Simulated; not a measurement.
# Ag8Sb6, RPBE: a self-consistent calculation at fixed positions

Program: an electronic-structure code (development build), plane waves with its own PAW datasets. The cell is a known structure type with other elements put in, at an estimated volume, with no exact symmetry. It was generated, and needn't be a real material.

## Input

Lengths are in Å, energies in eV and positions fractional. Keys for the starting density, mixing and convergence are left out.

```yaml
crystal:
  lattice:
    - [-4.43176014, 4.37970723, 4.48829502]
    - [4.42664784, -4.35970581, 4.46318029]
    - [4.39367454, 4.3216202, -4.4682936]
  atoms:
    - { symbol: Ag, position: [0.160983, 0.15811, 0.166701] }
    - { symbol: Ag, position: [0.869855, 0.503255, 0.013858] }
    - { symbol: Ag, position: [0.495465, 0.988769, 0.3521] }
    - { symbol: Ag, position: [0.012918, 0.85494, 0.499481] }
    - { symbol: Ag, position: [0.343195, 0.503457, 0.010761] }
    - { symbol: Ag, position: [0.638716, 0.646436, 0.678582] }
    - { symbol: Ag, position: [0.016357, 0.3555, 0.511197] }
    - { symbol: Ag, position: [0.507518, 0.002677, 0.870345] }
    - { symbol: Sb, position: [0.218735, 0.596666, 0.36192] }
    - { symbol: Sb, position: [0.344759, 0.22034, 0.58057] }
    - { symbol: Sb, position: [0.759041, 0.884199, 0.125204] }
    - { symbol: Sb, position: [0.102633, 0.748894, 0.842248] }
    - { symbol: Sb, position: [0.642531, 0.368635, 0.267923] }
    - { symbol: Sb, position: [0.867041, 0.111152, 0.737267] }
kpoints:
  mp_grid: { grid: [3, 3, 3], shift: [0.5, 0.0, 0.5] }
magnetization:
  spin_polarized: false
scf:
  occupations: { method: fermi_dirac }
  lower_state_search: "off"
hamiltonian:
  pseudopotentials: { kind: paw }
  xc: rpbe
basis:
  ecutwfc: 420
```

## Result

- Free energy: -99744.5444 eV per cell, -7124.6103 eV per atom (its zero depends on the PAW datasets)
- Energy extrapolated to zero smearing: -99744.4214 eV per cell
- Valence electrons: 242
- k-points at the start of the run: 14
- Spin: not polarised

Electrons near each atom are the smooth valence density's integral over a sphere (radii in Å: Ag 1.40, Sb 1.40). The spheres may overlap, only waves up to 11 Å⁻¹ are summed, and the values aren't ionic charges.

| Atom | Electrons |
|---|---|
| Ag 1 | 18.00 |
| Ag 2 | 17.96 |
| Ag 3 | 17.95 |
| Ag 4 | 18.01 |
| Ag 5 | 17.87 |
| Ag 6 | 17.95 |
| Ag 7 | 18.02 |
| Ag 8 | 17.95 |
| Sb 9 | 13.01 |
| Sb 10 | 13.01 |
| Sb 11 | 12.97 |
| Sb 12 | 12.95 |
| Sb 13 | 12.93 |
| Sb 14 | 12.94 |

Long-wave Fourier components of the smooth valence density, as its integral over the cell times exp(-iG·r), in electrons:

| h k l | d, Å | Re | Im |
|---|---|---|---|
| 1 0 -1 | 6.286 | 0.59 | 6.18 |
| 0 1 0 | 6.279 | 1.36 | -0.66 |
| 1 0 0 | 6.253 | 7.12 | -4.58 |
| 0 1 -1 | 6.225 | 4.87 | 3.73 |
| 1 -1 0 | 6.221 | -2.34 | 2.54 |
| 0 0 1 | 6.168 | -3.35 | -4.03 |
| 1 1 -1 | 4.476 | -4.47 | -2.31 |
| 1 -1 -1 | 4.410 | -1.21 | 1.72 |
| 1 -1 1 | 4.351 | -3.50 | 6.13 |
| 2 0 -1 | 3.640 | -18.0 | 1.19 |
| 1 1 0 | 3.627 | -24.8 | 4.68 |
| 0 2 -1 | 3.626 | 12.7 | 1.18 |
| 1 1 -2 | 3.618 | 8.13 | 7.65 |
| 2 -1 -1 | 3.616 | 19.3 | 5.81 |

This state isn't known to be the ground state.
